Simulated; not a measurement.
# S12Mg4Os2, a composed functional: a self-consistent calculation at fixed positions

Program: an electronic-structure code (development build), plane waves with its own PAW datasets. The cell is disordered. It was generated, and needn't be a real material.

## Input

Lengths are in Å, energies in eV and positions fractional. Keys for the starting density, mixing and convergence are left out.

```yaml
crystal:
  lattice:
    - [5.495466, -0.026534, 0.611616]
    - [-0.240525, 6.594726, -0.297294]
    - [0.076195, 0.313005, 5.338456]
  atoms:
    - { symbol: S, position: [0.721529, 0.112707, 0.016983] }
    - { symbol: S, position: [0.144851, 0.5061, 0.309108] }
    - { symbol: S, position: [0.673002, 0.945754, 0.402136] }
    - { symbol: S, position: [0.922263, 0.37615, 0.068702] }
    - { symbol: S, position: [0.013493, 0.832004, 0.432342] }
    - { symbol: S, position: [0.241704, 0.239401, 0.93931] }
    - { symbol: S, position: [0.794838, 0.600052, 0.315123] }
    - { symbol: S, position: [0.910587, 0.065384, 0.668267] }
    - { symbol: S, position: [0.439673, 0.685078, 0.390026] }
    - { symbol: S, position: [0.205039, 0.251043, 0.517835] }
    - { symbol: S, position: [0.62048, 0.752483, 0.813416] }
    - { symbol: S, position: [0.282077, 0.627108, 0.959013] }
    - { symbol: Mg, position: [0.944308, 0.555613, 0.698832] }
    - { symbol: Mg, position: [0.311464, 0.925241, 0.675165] }
    - { symbol: Mg, position: [0.511317, 0.373521, 0.192436] }
    - { symbol: Mg, position: [0.511458, 0.437371, 0.671075] }
    - { symbol: Os, position: [0.346513, 0.969369, 0.174301] }
    - { symbol: Os, position: [0.957879, 0.836317, 0.011873] }
kpoints:
  mp_grid: { grid: [4, 3, 4], shift: [0.5, 0.5, 0.0] }
magnetization:
  spin_polarized: false
scf:
  occupations: { method: fermi_dirac }
  lower_state_search: "off"
hamiltonian:
  pseudopotentials: { kind: paw }
  xc: { exchange: slater, correlation: none }
basis:
  ecutwfc: 420
```

## Result

- Free energy: -39306.9289 eV per cell, -2183.7183 eV per atom (its zero depends on the PAW datasets)
- Energy extrapolated to zero smearing: -39306.7974 eV per cell
- Valence electrons: 144
- k-points at the start of the run: 24
- Spin: not polarised

Electrons near each atom are the smooth valence density's integral over a sphere (radii in Å: S 1.32, Mg 1.40, Os 1.40). The spheres may overlap, only waves up to 11 Å⁻¹ are summed, and the values aren't ionic charges.

| Atom | Electrons |
|---|---|
| S 1 | 6.41 |
| S 2 | 6.99 |
| S 3 | 6.44 |
| S 4 | 6.55 |
| S 5 | 6.81 |
| S 6 | 6.15 |
| S 7 | 6.87 |
| S 8 | 6.44 |
| S 9 | 6.63 |
| S 10 | 6.15 |
| S 11 | 6.17 |
| S 12 | 6.41 |
| Mg 13 | 10.32 |
| Mg 14 | 10.40 |
| Mg 15 | 10.47 |
| Mg 16 | 10.18 |
| Os 17 | 15.77 |
| Os 18 | 15.90 |

Long-wave Fourier components of the smooth valence density, as its integral over the cell times exp(-iG·r), in electrons:

| h k l | d, Å | Re | Im |
|---|---|---|---|
| 0 1 0 | 6.598 | 3.71 | 15.6 |
| 1 0 0 | 5.480 | -0.67 | -9.85 |
| 0 0 1 | 5.306 | 8.85 | -3.77 |
| 1 -1 0 | 4.319 | 3.91 | -19.6 |
| 0 1 1 | 4.173 | 5.70 | -4.48 |
| 1 1 0 | 4.120 | -0.77 | 2.23 |
| 0 1 -1 | 4.097 | 9.41 | 5.31 |
| 1 0 1 | 4.075 | 2.73 | 8.70 |
| 1 0 -1 | 3.594 | 8.01 | -5.98 |
| 1 -1 1 | 3.500 | -3.43 | -1.64 |
| 1 1 1 | 3.435 | 6.42 | 9.17 |
| 0 2 0 | 3.299 | 15.9 | 20.2 |
| 1 -1 -1 | 3.216 | 2.08 | -7.64 |
| 1 1 -1 | 3.099 | -1.04 | 7.09 |

This state isn't known to be the ground state.
